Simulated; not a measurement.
# Cs2I6Ti2, a composed functional: a self-consistent calculation at fixed positions

Program: an electronic-structure code (development build), plane waves with its own PAW datasets. The cell is a known structure type with other elements put in, at an estimated volume. It was generated, and needn't be a real material.

## Input

Lengths are in Å, energies in eV and positions fractional. Keys for the starting density, mixing and convergence are left out.

```yaml
crystal:
  lattice:
    - [8.20109147, 0.0, 0.0]
    - [-4.10054573, 7.10235587, 0.0]
    - [0.0, 0.0, 6.96742275]
  atoms:
    - { symbol: Cs, position: [0.3333, 0.6667, 0.75] }
    - { symbol: Cs, position: [0.6666, 0.3333, 0.25] }
    - { symbol: I, position: [0.1653, 0.8347, 0.25] }
    - { symbol: I, position: [0.3306, 0.1653, 0.75] }
    - { symbol: I, position: [0.1653, 0.3306, 0.25] }
    - { symbol: I, position: [0.8347, 0.1653, 0.75] }
    - { symbol: I, position: [0.6694, 0.8347, 0.25] }
    - { symbol: I, position: [0.8347, 0.6694, 0.75] }
    - { symbol: Ti, position: [0.0, 0.0, 0.0] }
    - { symbol: Ti, position: [0.0, 0.0, 0.5] }
kpoints:
  mp_grid: { grid: [3, 3, 3], shift: [0.0, 0.0, 0.5] }
magnetization:
  spin_polarized: false
scf:
  occupations: { method: gaussian, width: 0.0224 }
  lower_state_search: "off"
hamiltonian:
  pseudopotentials: { kind: paw }
  xc:
    exchange: { pbe: { weight: 1.0, kappa: 0.613, mu: 0.1797 } }
    correlation: { pbe: { weight: 1.0, beta: 0.0688 } }
basis:
  ecutwfc: 420
```

## Result

- Free energy: -61063.8511 eV per cell, -6106.3851 eV per atom (its zero depends on the PAW datasets)
- Energy extrapolated to zero smearing: -61063.8494 eV per cell
- Valence electrons: 144
- k-points at the start of the run: 8
- Spin: not polarised

Electrons near each atom are the smooth valence density's integral over a sphere (radii in Å: Cs 1.40, I 1.40, Ti 1.40). The spheres may overlap, only waves up to 11 Å⁻¹ are summed, and the values aren't ionic charges.

| Atom | Electrons |
|---|---|
| Cs 1 | 6.66 |
| Cs 2 | 6.66 |
| I 3 | 15.11 |
| I 4 | 15.11 |
| I 5 | 15.11 |
| I 6 | 15.11 |
| I 7 | 15.11 |
| I 8 | 15.11 |
| Ti 9 | 10.62 |
| Ti 10 | 10.62 |

Long-wave Fourier components of the smooth valence density, as its integral over the cell times exp(-iG·r), in electrons:

| h k l | d, Å | Re | Im |
|---|---|---|---|
| 0 1 0 | 7.102 | 30.6 | 0.00 |
| 1 0 0 | 7.102 | 30.6 | 0.00 |
| 1 -1 0 | 7.102 | 30.6 | 0.00 |
| 0 1 1 | 4.974 | 13.5 | 0.00 |
| 0 1 -1 | 4.974 | -13.5 | 0.00 |
| 1 0 1 | 4.974 | -13.5 | 0.00 |
| 1 0 -1 | 4.974 | 13.5 | 0.00 |
| 1 -1 1 | 4.974 | 13.5 | 0.00 |
| 1 -1 -1 | 4.974 | -13.5 | 0.00 |
| 1 1 0 | 4.101 | 1.93 | 0.00 |
| 1 -2 0 | 4.101 | 1.93 | 0.00 |
| 2 -1 0 | 4.101 | 1.93 | 0.01 |
| 0 2 0 | 3.551 | -22.1 | 0.00 |
| 2 0 0 | 3.551 | -22.1 | 0.00 |

This state isn't known to be the ground state.
